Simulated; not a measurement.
# Li2O8P2Lu2, r2SCAN: a self-consistent calculation at fixed positions

Program: an electronic-structure code (development build), plane waves with its own PAW datasets. The cell is a known structure type with other elements put in, at an estimated volume. It was generated, and needn't be a real material.

## Input

Lengths are in Å, energies in eV and positions fractional. Keys for the starting density, mixing and convergence are left out.

```yaml
crystal:
  lattice:
    - [2.825859, 4.286361, 0.0]
    - [2.825859, -4.286361, 0.0]
    - [0.0, 0.0, -6.459814]
  atoms:
    - { symbol: Li, position: [0.675, 0.325, 0.75] }
    - { symbol: Li, position: [0.325, 0.675, 0.25] }
    - { symbol: O, position: [0.246, 0.754, 0.956] }
    - { symbol: O, position: [0.754, 0.246, 0.456] }
    - { symbol: O, position: [0.754, 0.246, 0.044] }
    - { symbol: O, position: [0.246, 0.754, 0.544] }
    - { symbol: P, position: [0.3504, 0.6496, 0.75] }
    - { symbol: P, position: [0.6496, 0.3504, 0.25] }
    - { symbol: O, position: [0.693, 0.761, 0.75] }
    - { symbol: O, position: [0.307, 0.239, 0.25] }
    - { symbol: O, position: [0.761, 0.693, 0.25] }
    - { symbol: O, position: [0.239, 0.307, 0.75] }
    - { symbol: Lu, position: [0.0, 0.0, 0.0] }
    - { symbol: Lu, position: [0.0, 0.0, 0.5] }
kpoints:
  mp_grid: { grid: [4, 4, 3], shift: [0.0, 0.0, 0.0] }
magnetization:
  spin_polarized: false
scf:
  occupations: { method: fermi_dirac, width: 0.1058 }
  lower_state_search: "off"
hamiltonian:
  pseudopotentials: { kind: paw }
  xc: r2scan
basis:
  ecutwfc: 500
```

## Result

- Free energy: -35978.7135 eV per cell, -2569.9081 eV per atom (its zero depends on the PAW datasets)
- Energy extrapolated to zero smearing: -35978.6636 eV per cell
- Valence electrons: 114
- k-points at the start of the run: 14
- Spin: not polarised

Electrons near each atom are the smooth valence density's integral over a sphere (radii in Å: Li 1.40, O 0.95, P 1.39, Lu 1.40). The spheres may overlap, only waves up to 11 Å⁻¹ are summed, and the values aren't ionic charges.

| Atom | Electrons |
|---|---|
| Li 1 | 3.06 |
| Li 2 | 3.06 |
| O 3 | 5.90 |
| O 4 | 5.90 |
| O 5 | 5.90 |
| O 6 | 5.90 |
| P 7 | 8.37 |
| P 8 | 8.37 |
| O 9 | 5.90 |
| O 10 | 5.90 |
| O 11 | 5.90 |
| O 12 | 5.90 |
| Lu 13 | 23.31 |
| Lu 14 | 23.31 |

Long-wave Fourier components of the smooth valence density, as its integral over the cell times exp(-iG·r), in electrons:

| h k l | d, Å | Re | Im |
|---|---|---|---|
| 0 1 0 | 4.719 | 33.9 | 0.00 |
| 1 0 0 | 4.719 | 33.9 | 0.00 |
| 1 -1 0 | 4.286 | 34.5 | 0.00 |
| 0 1 1 | 3.810 | -6.24 | 0.00 |
| 0 1 -1 | 3.810 | 6.24 | 0.00 |
| 1 0 1 | 3.810 | 6.24 | 0.00 |
| 1 0 -1 | 3.810 | -6.24 | 0.00 |
| 1 -1 1 | 3.572 | -8.52 | 0.00 |
| 1 -1 -1 | 3.572 | 8.52 | 0.00 |
| 0 0 2 | 3.230 | 25.8 | 0.00 |
| 1 1 0 | 2.826 | 40.4 | 0.00 |
| 0 1 2 | 2.665 | 37.6 | 0.00 |
| 0 1 -2 | 2.665 | 37.6 | 0.00 |
| 1 0 2 | 2.665 | 37.6 | 0.00 |

This state isn't known to be the ground state.
